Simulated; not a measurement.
# Sc2Cu2Sb2O2, r2SCAN: a self-consistent calculation at fixed positions

Program: an electronic-structure code (development build), plane waves with its own PAW datasets. The cell is a known structure type with other elements put in, then strained and with its atoms displaced. It was generated, and needn't be a real material.

## Input

Lengths are in Å, energies in eV and positions fractional. Keys for the starting density, mixing and convergence are left out.

```yaml
crystal:
  lattice:
    - [3.89777, -0.009584, 0.028896]
    - [-0.009584, 3.996226, -0.031806]
    - [0.062714, -0.069028, 8.364175]
  atoms:
    - { symbol: Sc, position: [0.279839, 0.254785, 0.657073] }
    - { symbol: Sc, position: [0.737889, 0.713327, 0.302992] }
    - { symbol: Cu, position: [0.72383, 0.229596, 0.999196] }
    - { symbol: Cu, position: [0.259915, 0.758618, 0.995188] }
    - { symbol: Sb, position: [0.250696, 0.23507, 0.207522] }
    - { symbol: Sb, position: [0.739559, 0.757846, 0.813273] }
    - { symbol: O, position: [0.747477, 0.256413, 0.49248] }
    - { symbol: O, position: [0.228977, 0.733732, 0.489295] }
kpoints:
  mp_grid: { grid: [5, 5, 2], shift: [0.5, 0.0, 0.0] }
magnetization:
  spin_polarized: true
scf:
  occupations: { method: fermi_dirac }
hamiltonian:
  pseudopotentials: { kind: paw }
  xc: r2scan
basis:
  ecutwfc: 500
```

## Result

- Free energy: -31682.2110 eV per cell, -3960.2764 eV per atom (its zero depends on the PAW datasets)
- Energy extrapolated to zero smearing: -31682.1576 eV per cell
- Valence electrons: 102
- k-points at the start of the run: 26
- Spin: collinear, with every site's spin moment under 0.01 μB

Electrons near each atom are the smooth valence density's integral over a sphere (radii in Å: Sc 1.40, Cu 1.40, Sb 1.40, O 0.95). The spheres may overlap, only waves up to 11 Å⁻¹ are summed, and the values aren't ionic charges.

| Atom | Electrons |
|---|---|
| Sc 1 | 9.28 |
| Sc 2 | 9.39 |
| Cu 3 | 18.79 |
| Cu 4 | 18.80 |
| Sb 5 | 13.36 |
| Sb 6 | 13.42 |
| O 7 | 5.52 |
| O 8 | 5.51 |

Long-wave Fourier components of the smooth valence density, as its integral over the cell times exp(-iG·r), in electrons:

| h k l | d, Å | Re | Im |
|---|---|---|---|
| 0 0 1 | 8.363 | 25.0 | -1.74 |
| 0 0 2 | 4.181 | 16.8 | 2.27 |
| 0 1 0 | 3.996 | 1.76 | 0.00 |
| 1 0 0 | 3.897 | -5.81 | 0.02 |
| 0 1 -1 | 3.628 | 11.7 | 2.02 |
| 0 1 1 | 3.583 | -2.24 | 4.02 |
| 1 0 1 | 3.553 | -9.74 | 1.25 |
| 1 0 -1 | 3.513 | 2.76 | 3.74 |
| 0 1 -2 | 2.912 | 23.0 | -0.08 |
| 1 0 2 | 2.872 | -20.2 | -0.73 |
| 0 1 2 | 2.866 | -18.3 | -1.66 |
| 1 0 -2 | 2.830 | 16.9 | -1.45 |
| 1 -1 0 | 2.797 | -8.63 | -2.47 |
| 0 0 3 | 2.788 | 16.4 | 7.11 |

This state isn't known to be the ground state.
